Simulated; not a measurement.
# P4Os2Y2As, revPBE: a self-consistent calculation at fixed positions

Program: an electronic-structure code (development build), plane waves with its own PAW datasets. The cell is a crystal's, with a point defect. It was generated, and needn't be a real material.

## Input

Lengths are in Å, energies in eV and positions fractional. Keys for the starting density, mixing and convergence are left out.

```yaml
crystal:
  lattice:
    - [2.757353, 2.74896, 0.076175]
    - [2.852382, -2.842974, -0.020398]
    - [-0.102209, -0.175076, -10.148921]
  atoms:
    - { symbol: P, position: [0.205362, 0.229385, 0.001215] }
    - { symbol: P, position: [0.772591, 0.712727, 0.001004] }
    - { symbol: Os, position: [0.266968, 0.304539, 0.509733] }
    - { symbol: Os, position: [0.766797, 0.776443, 0.509453] }
    - { symbol: "Y", position: [0.256405, 0.776775, 0.753903] }
    - { symbol: "Y", position: [0.710722, 0.244059, 0.220321] }
    - { symbol: P, position: [0.276465, 0.760532, 0.33436] }
    - { symbol: P, position: [0.738578, 0.225839, 0.674858] }
    - { symbol: As, position: [0.864846, 0.2408, 0.88349] }
kpoints:
  mp_grid: { grid: [5, 5, 2], shift: [0.5, 0.5, 0.5] }
magnetization:
  spin_polarized: false
scf:
  occupations: { method: fermi_dirac }
  lower_state_search: "off"
hamiltonian:
  pseudopotentials: { kind: paw }
  xc: revpbe
basis:
  ecutwfc: 420
```

## Result

- Free energy: -38383.3151 eV per cell, -4264.8128 eV per atom (its zero depends on the PAW datasets)
- Energy extrapolated to zero smearing: -38383.1940 eV per cell
- Valence electrons: 89
- k-points at the start of the run: 25
- Spin: not polarised

Electrons near each atom are the smooth valence density's integral over a sphere (radii in Å: P 1.39, Os 1.40, Y 1.40, As 1.40). The spheres may overlap, only waves up to 11 Å⁻¹ are summed, and the values aren't ionic charges.

| Atom | Electrons |
|---|---|
| P 1 | 5.90 |
| P 2 | 4.68 |
| Os 3 | 14.82 |
| Os 4 | 14.81 |
| Y 5 | 9.05 |
| Y 6 | 8.84 |
| P 7 | 4.57 |
| P 8 | 5.13 |
| As 9 | 15.46 |

Long-wave Fourier components of the smooth valence density, as its integral over the cell times exp(-iG·r), in electrons:

| h k l | d, Å | Re | Im |
|---|---|---|---|
| 0 0 1 | 10.143 | -12.7 | 11.7 |
| 0 0 2 | 5.071 | 14.7 | 7.09 |
| 0 1 0 | 4.027 | 0.49 | -11.3 |
| 1 0 0 | 3.891 | 6.22 | 8.52 |
| 0 1 1 | 3.756 | 1.09 | -8.79 |
| 0 1 -1 | 3.730 | 2.71 | -11.5 |
| 1 0 -1 | 3.681 | 4.12 | 0.98 |
| 1 0 1 | 3.587 | 9.03 | 13.8 |
| 0 0 3 | 3.381 | -20.9 | 11.0 |
| 0 1 2 | 3.170 | 1.65 | -0.21 |
| 1 0 -2 | 3.147 | 5.71 | -5.86 |
| 0 1 -2 | 3.138 | -8.06 | -1.61 |
| 1 0 2 | 3.031 | 0.55 | 8.15 |
| 1 1 0 | 2.803 | 1.23 | -0.40 |

This state isn't known to be the ground state.
